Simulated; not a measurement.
# O6Ti2Co2, PBE +U: a self-consistent calculation at fixed positions

Program: an electronic-structure code (development build), plane waves with its own PAW datasets. The cell is strained, with displaced atoms. It was generated, and needn't be a real material.

## Input

Lengths are in Å, energies in eV and positions fractional. Keys for the starting density, mixing and convergence are left out.

```yaml
crystal:
  lattice:
    - [2.392134, -4.60108, 0.000973]
    - [-0.000428, 2.924645, -4.281058]
    - [5.610345, 0.000301, 0.000767]
  atoms:
    - { symbol: O, position: [0.834685, 0.776017, 0.750809] }
    - { symbol: O, position: [0.47312, 0.041323, 0.751791] }
    - { symbol: O, position: [0.233104, 0.451331, 0.73203] }
    - { symbol: O, position: [0.174112, 0.219562, 0.260055] }
    - { symbol: O, position: [0.525261, 0.969599, 0.263501] }
    - { symbol: O, position: [0.771988, 0.545316, 0.266995] }
    - { symbol: Ti, position: [0.705967, 0.851407, 0.429413], spin: 1.0 }
    - { symbol: Ti, position: [0.289431, 0.138798, 0.570026], spin: 1.0 }
    - { symbol: Co, position: [0.304047, 0.654201, 0.05148], spin: 3.0 }
    - { symbol: Co, position: [0.734956, 0.35546, 0.930186], spin: 3.0 }
kpoints:
  mp_grid: { grid: [5, 4, 4], shift: [0.5, 0.5, 0.0] }
magnetization:
  spin_polarized: true
scf:
  occupations: { method: fermi_dirac }
hamiltonian:
  pseudopotentials: { kind: paw }
  xc: pbe
  hubbard:
    projectors: all-electron-ortho-atomic
    sites:
      - { species: Co, l: d, u_eff: 5.74 }
      - { species: Ti, l: d, u_eff: 5.11 }
basis:
  ecutwfc: 420
```

## Result

- Free energy: -18651.2687 eV per cell, -1865.1269 eV per atom (its zero depends on the PAW datasets)
- Energy extrapolated to zero smearing: -18651.2687 eV per cell
- Valence electrons: 94
- k-points at the start of the run: 40
- Spin: collinear
- Total spin moment of the cell: about 6.0 μB

Electrons near each atom are the smooth valence density's integral over a sphere (radii in Å: O 0.95, Ti 1.40, Co 1.39). The spheres may overlap, only waves up to 11 Å⁻¹ are summed, and the values aren't ionic charges. The spin moments are the program's own, from other spheres that don't overlap.

| Atom | Electrons | Spin moment, μB |
|---|---|---|
| O 1 | 5.74 | 0.03 |
| O 2 | 5.75 | 0.04 |
| O 3 | 5.77 | 0.04 |
| O 4 | 5.71 | 0.03 |
| O 5 | 5.76 | 0.03 |
| O 6 | 5.74 | 0.03 |
| Ti 7 | 11.58 | 0.04 |
| Ti 8 | 11.70 | 0.05 |
| Co 9 | 16.17 | 2.64 |
| Co 10 | 16.24 | 2.60 |

Long-wave Fourier components of the smooth valence density, as the integral over the cell of the density times exp(-iG·r), in electrons:

| h k l | d, Å | Re | Im |
|---|---|---|---|
| 0 0 1 | 4.748 | 8.47 | 1.55 |
| 1 -1 0 | 4.285 | -6.08 | 0.69 |
| 0 1 0 | 4.281 | -3.83 | 0.40 |
| 1 0 1 | 4.280 | -1.53 | 1.56 |
| 1 0 0 | 3.799 | -14.0 | 0.45 |
| 1 -1 1 | 3.798 | -15.3 | 0.32 |
| 0 1 1 | 3.797 | -14.7 | -0.19 |
| 1 -1 -1 | 2.791 | -30.6 | 2.92 |
| 0 1 -1 | 2.790 | -27.6 | 1.81 |
| 1 0 2 | 2.789 | -30.3 | -0.45 |
| 2 -1 1 | 2.593 | 24.3 | -2.94 |
| 1 -2 0 | 2.592 | 23.8 | -2.30 |
| 1 1 1 | 2.591 | 23.1 | -1.32 |
| 1 0 -1 | 2.406 | -0.59 | -0.55 |

This state isn't known to be the ground state.
